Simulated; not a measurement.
# InKRb2F6, PBE: a self-consistent calculation at fixed positions

Program: an electronic-structure code (development build), plane waves with its own PAW datasets. The cell matches entry 1529483 of the Crystallography Open Database, at 0.979 times its volume per atom.

## Input

Lengths are in Å, energies in eV and positions fractional. Keys for the starting density, mixing and convergence are left out.

```yaml
crystal:
  lattice:
    - [0.0, 6.37521, 0.0]
    - [6.37521, 0.0, 0.0]
    - [3.187605, 3.187605, -4.517865]
  atoms:
    - { symbol: In, position: [0.0, 0.0, 0.0] }
    - { symbol: K, position: [0.5, 0.5, 0.0] }
    - { symbol: Rb, position: [0.75, 0.25, 0.5] }
    - { symbol: Rb, position: [0.25, 0.75, 0.5] }
    - { symbol: F, position: [0.261, 0.807, 0.0] }
    - { symbol: F, position: [0.807, 0.739, 0.0] }
    - { symbol: F, position: [0.739, 0.193, 0.0] }
    - { symbol: F, position: [0.193, 0.261, 0.0] }
    - { symbol: F, position: [0.214, 0.214, 0.572] }
    - { symbol: F, position: [0.786, 0.786, 0.428] }
kpoints:
  mp_grid: { grid: [4, 4, 4], shift: [0.0, 0.0, 0.0] }
magnetization:
  spin_polarized: false
scf:
  occupations: { method: fermi_dirac }
  lower_state_search: "off"
hamiltonian:
  pseudopotentials: { kind: paw }
  xc: pbe
basis:
  ecutwfc: 420
```

## Result

- Free energy: -18530.6238 eV per cell, -1853.0624 eV per atom (its zero depends on the PAW datasets)
- Energy extrapolated to zero smearing: -18530.6238 eV per cell
- Valence electrons: 82
- k-points at the start of the run: 14
- Spin: not polarised

Electrons near each atom are the smooth valence density's integral over a sphere (radii in Å: In 1.40, K 1.40, Rb 1.40, F 0.96). The spheres may overlap, only waves up to 11 Å⁻¹ are summed, and the values aren't ionic charges.

| Atom | Electrons |
|---|---|
| In 1 | 12.10 |
| K 2 | 7.94 |
| Rb 3 | 7.44 |
| Rb 4 | 7.44 |
| F 5 | 6.72 |
| F 6 | 6.72 |
| F 7 | 6.72 |
| F 8 | 6.72 |
| F 9 | 6.75 |
| F 10 | 6.75 |

Long-wave Fourier components of the smooth valence density, as its integral over the cell times exp(-iG·r), in electrons:

| h k l | d, Å | Re | Im |
|---|---|---|---|
| 0 1 0 | 5.209 | 9.83 | 0.00 |
| 0 1 1 | 5.209 | 9.83 | 0.00 |
| 1 0 0 | 5.209 | 9.83 | 0.00 |
| 1 0 1 | 5.209 | 9.83 | 0.00 |
| 0 0 1 | 4.518 | 18.4 | 0.00 |
| 1 1 1 | 4.508 | 16.4 | 0.00 |
| 1 -1 0 | 4.508 | 16.4 | 0.00 |
| 1 1 0 | 3.191 | 11.4 | 0.00 |
| 1 1 2 | 3.191 | 11.4 | 0.00 |
| 1 -1 1 | 3.191 | 11.4 | 0.00 |
| 1 -1 -1 | 3.191 | 11.4 | 0.00 |
| 0 2 1 | 3.188 | 13.7 | 0.00 |
| 2 0 1 | 3.188 | 13.7 | 0.00 |
| 0 1 2 | 2.723 | -1.34 | 0.00 |

This state isn't known to be the ground state.
